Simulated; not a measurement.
# Nd4Tl2, a composed functional: a self-consistent calculation at fixed positions

Program: an electronic-structure code (development build), plane waves with its own PAW datasets. The cell is strained, with displaced atoms. It was generated, and needn't be a real material.

## Input

Lengths are in Å, energies in eV and positions fractional. Keys for the starting density, mixing and convergence are left out.

```yaml
crystal:
  lattice:
    - [5.536729, 0.012273, 0.070728]
    - [-2.757736, 4.626475, -0.115015]
    - [0.087979, -0.114405, 6.938102]
  atoms:
    - { symbol: Nd, position: [0.262793, 0.624779, 0.727851] }
    - { symbol: Nd, position: [0.668843, 0.398034, 0.251993] }
    - { symbol: Tl, position: [0.361151, 0.657686, 0.315698] }
    - { symbol: Tl, position: [0.614825, 0.316222, 0.719085] }
    - { symbol: Nd, position: [0.049982, 0.008507, 0.995344] }
    - { symbol: Nd, position: [0.065895, 0.008467, 0.552187] }
kpoints:
  mp_grid: { grid: [4, 4, 3], shift: [0.5, 0.0, 0.5] }
magnetization:
  spin_polarized: false
scf:
  occupations: { method: fermi_dirac, width: 0.0758 }
  lower_state_search: "off"
hamiltonian:
  pseudopotentials: { kind: paw }
  xc: { exchange: rpw86, correlation: lda }
basis:
  ecutwfc: 420
```

## Result

- Free energy: -53075.1472 eV per cell, -8845.8579 eV per atom (its zero depends on the PAW datasets)
- Energy extrapolated to zero smearing: -53074.6942 eV per cell
- Valence electrons: 82
- k-points at the start of the run: 24
- Spin: not polarised

Electrons near each atom are the smooth valence density's integral over a sphere (radii in Å: Nd 1.40, Tl 1.40). The spheres may overlap, only waves up to 11 Å⁻¹ are summed, and the values aren't ionic charges.

| Atom | Electrons |
|---|---|
| Nd 1 | 11.77 |
| Nd 2 | 11.68 |
| Tl 3 | 11.58 |
| Tl 4 | 11.58 |
| Nd 5 | 11.66 |
| Nd 6 | 11.79 |

Long-wave Fourier components of the smooth valence density, as its integral over the cell times exp(-iG·r), in electrons:

| h k l | d, Å | Re | Im |
|---|---|---|---|
| 0 0 1 | 6.933 | -8.00 | 4.86 |
| 1 0 0 | 4.762 | -0.88 | -9.54 |
| 1 -1 0 | 4.741 | 5.40 | -8.40 |
| 0 1 0 | 4.631 | -4.61 | -0.72 |
| 1 -1 1 | 3.987 | 5.07 | -3.80 |
| 1 0 1 | 3.934 | 9.88 | 8.53 |
| 1 0 -1 | 3.917 | -0.99 | -1.76 |
| 0 1 -1 | 3.912 | 0.29 | -7.09 |
| 1 -1 -1 | 3.844 | 0.97 | -0.03 |
| 0 1 1 | 3.792 | 7.64 | 2.60 |
| 0 0 2 | 3.467 | -14.4 | -3.33 |
| 1 -1 2 | 2.852 | 11.4 | -2.81 |
| 0 1 -2 | 2.821 | 29.5 | 4.60 |
| 1 0 2 | 2.809 | 22.6 | -7.94 |

This state isn't known to be the ground state.
